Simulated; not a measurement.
# Sb4Ni2, PBE0: a self-consistent calculation at fixed positions

Program: an electronic-structure code (development build), plane waves with its own PAW datasets. The cell is a known structure type with other elements put in, at an estimated volume. It was generated, and needn't be a real material.

## Input

Lengths are in Å, energies in eV and positions fractional. Keys for the starting density, mixing and convergence are left out.

```yaml
crystal:
  lattice:
    - [-3.26077, 3.26077, 2.848523]
    - [3.26077, -3.26077, 2.848523]
    - [3.26077, 3.26077, -2.848523]
  atoms:
    - { symbol: Sb, position: [0.65156, 0.15156, 0.80312] }
    - { symbol: Sb, position: [0.15156, 0.34844, 0.5] }
    - { symbol: Sb, position: [0.34844, 0.84844, 0.19688] }
    - { symbol: Sb, position: [0.84844, 0.65156, 0.5] }
    - { symbol: Ni, position: [0.25, 0.25, 0.0], spin: 2.0 }
    - { symbol: Ni, position: [0.75, 0.75, 0.0], spin: -2.0 }
kpoints:
  mp_grid: { grid: [4, 4, 4], shift: [0, 0, 0] }
magnetization:
  spin_polarized: true
scf:
  occupations: { method: methfessel_paxton, width: 0.1482 }
hamiltonian:
  pseudopotentials: { kind: paw }
  xc: pbe0
basis:
  ecutwfc: 420
```

## Result

- Free energy: -37626.2526 eV per cell, -6271.0421 eV per atom (its zero depends on the PAW datasets)
- Energy extrapolated to zero smearing: -37626.2535 eV per cell
- Valence electrons: 96
- k-points at the start of the run: 13
- Spin: collinear
- Total spin moment of the cell: about -0.2 μB

Electrons near each atom are the smooth valence density's integral over a sphere (radii in Å: Sb 1.40, Ni 1.38). The spheres may overlap, only waves up to 11 Å⁻¹ are summed, and the values aren't ionic charges. The spin moments are the program's own, from other spheres that don't overlap.

| Atom | Electrons | Spin moment, μB |
|---|---|---|
| Sb 1 | 13.02 | -0.02 |
| Sb 2 | 13.02 | -0.02 |
| Sb 3 | 13.02 | -0.02 |
| Sb 4 | 13.02 | -0.02 |
| Ni 5 | 17.52 | -0.04 |
| Ni 6 | 17.52 | -0.04 |

Long-wave Fourier components of the smooth valence density, as its integral over the cell times exp(-iG·r), in electrons:

| h k l | d, Å | Re | Im |
|---|---|---|---|
| 0 0 1 | 4.611 | 16.2 | 0.00 |
| 1 -1 0 | 4.611 | 16.2 | 0.00 |
| 1 -1 1 | 3.261 | 16.1 | 0.00 |
| 1 -1 -1 | 3.261 | 16.1 | 0.00 |
| 1 1 -1 | 2.849 | 7.05 | 0.00 |
| 0 1 1 | 2.596 | 23.9 | 0.00 |
| 0 1 -2 | 2.596 | -23.9 | 0.00 |
| 1 0 1 | 2.596 | -23.9 | 0.00 |
| 1 0 -2 | 2.596 | 23.9 | 0.00 |
| 1 -2 0 | 2.596 | -23.9 | 0.00 |
| 1 -2 1 | 2.596 | 23.9 | 0.00 |
| 2 -1 0 | 2.596 | 23.9 | 0.00 |
| 2 -1 -1 | 2.596 | -23.9 | 0.00 |
| 0 2 -1 | 2.423 | -34.0 | 0.00 |

This state isn't known to be the ground state.
